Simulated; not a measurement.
# Y3Ag3Pt3, PBEsol: a self-consistent calculation at fixed positions

Program: an electronic-structure code (development build), plane waves with its own PAW datasets. The cell is a known structure type with other elements put in, at an estimated volume. It was generated, and needn't be a real material.

## Input

Lengths are in Å, energies in eV and positions fractional. Keys for the starting density, mixing and convergence are left out.

```yaml
crystal:
  lattice:
    - [3.826442, 6.627591, 0.0]
    - [-3.826442, 6.627591, 0.0]
    - [0.0, 0.0, 4.133616]
  atoms:
    - { symbol: "Y", position: [0.595, 0.405, 0.5] }
    - { symbol: "Y", position: [0.405, 0.0, 0.5] }
    - { symbol: "Y", position: [0.0, 0.595, 0.5] }
    - { symbol: Ag, position: [0.3333, 0.3334, 0.0] }
    - { symbol: Ag, position: [0.6667, 0.6666, 0.0] }
    - { symbol: Ag, position: [0.0, 0.0, 0.5] }
    - { symbol: Pt, position: [0.25, 0.75, 0.0] }
    - { symbol: Pt, position: [0.75, 0.0, 0.0] }
    - { symbol: Pt, position: [0.0, 0.25, 0.0] }
kpoints:
  mp_grid: { grid: [3, 3, 4], shift: [0.0, 0.0, 0.0] }
magnetization:
  spin_polarized: false
scf:
  occupations: { method: fermi_dirac }
  lower_state_search: "off"
hamiltonian:
  pseudopotentials: { kind: paw }
  xc: pbesol
basis:
  ecutwfc: 420
```

## Result

- Free energy: -71107.2400 eV per cell, -7900.8044 eV per atom (its zero depends on the PAW datasets)
- Energy extrapolated to zero smearing: -71107.1272 eV per cell
- Valence electrons: 144
- k-points at the start of the run: 12
- Spin: not polarised

Electrons near each atom are the smooth valence density's integral over a sphere (radii in Å: Y 1.40, Ag 1.40, Pt 1.40). The spheres may overlap, only waves up to 11 Å⁻¹ are summed, and the values aren't ionic charges.

| Atom | Electrons |
|---|---|
| Y 1 | 8.68 |
| Y 2 | 8.68 |
| Y 3 | 8.68 |
| Ag 4 | 18.13 |
| Ag 5 | 18.13 |
| Ag 6 | 18.16 |
| Pt 7 | 16.76 |
| Pt 8 | 16.76 |
| Pt 9 | 16.76 |

Long-wave Fourier components of the smooth valence density, as its integral over the cell times exp(-iG·r), in electrons:

| h k l | d, Å | Re | Im |
|---|---|---|---|
| 0 1 0 | 6.628 | 10.2 | 0.00 |
| 1 0 0 | 6.628 | 10.2 | 0.00 |
| 1 1 0 | 6.628 | 10.2 | 0.00 |
| 0 0 1 | 4.134 | 35.3 | 0.00 |
| 1 2 0 | 3.826 | 22.2 | 12.8 |
| 1 -1 0 | 3.826 | 22.2 | 12.8 |
| 2 1 0 | 3.826 | 22.2 | -12.8 |
| 0 1 1 | 3.507 | -11.6 | 0.00 |
| 0 1 -1 | 3.507 | -11.6 | 0.00 |
| 1 0 1 | 3.507 | -11.6 | 0.00 |
| 1 0 -1 | 3.507 | -11.6 | 0.00 |
| 1 1 1 | 3.507 | -11.6 | 0.00 |
| 1 1 -1 | 3.507 | -11.6 | 0.00 |
| 0 2 0 | 3.314 | -1.82 | 0.00 |

This state isn't known to be the ground state.
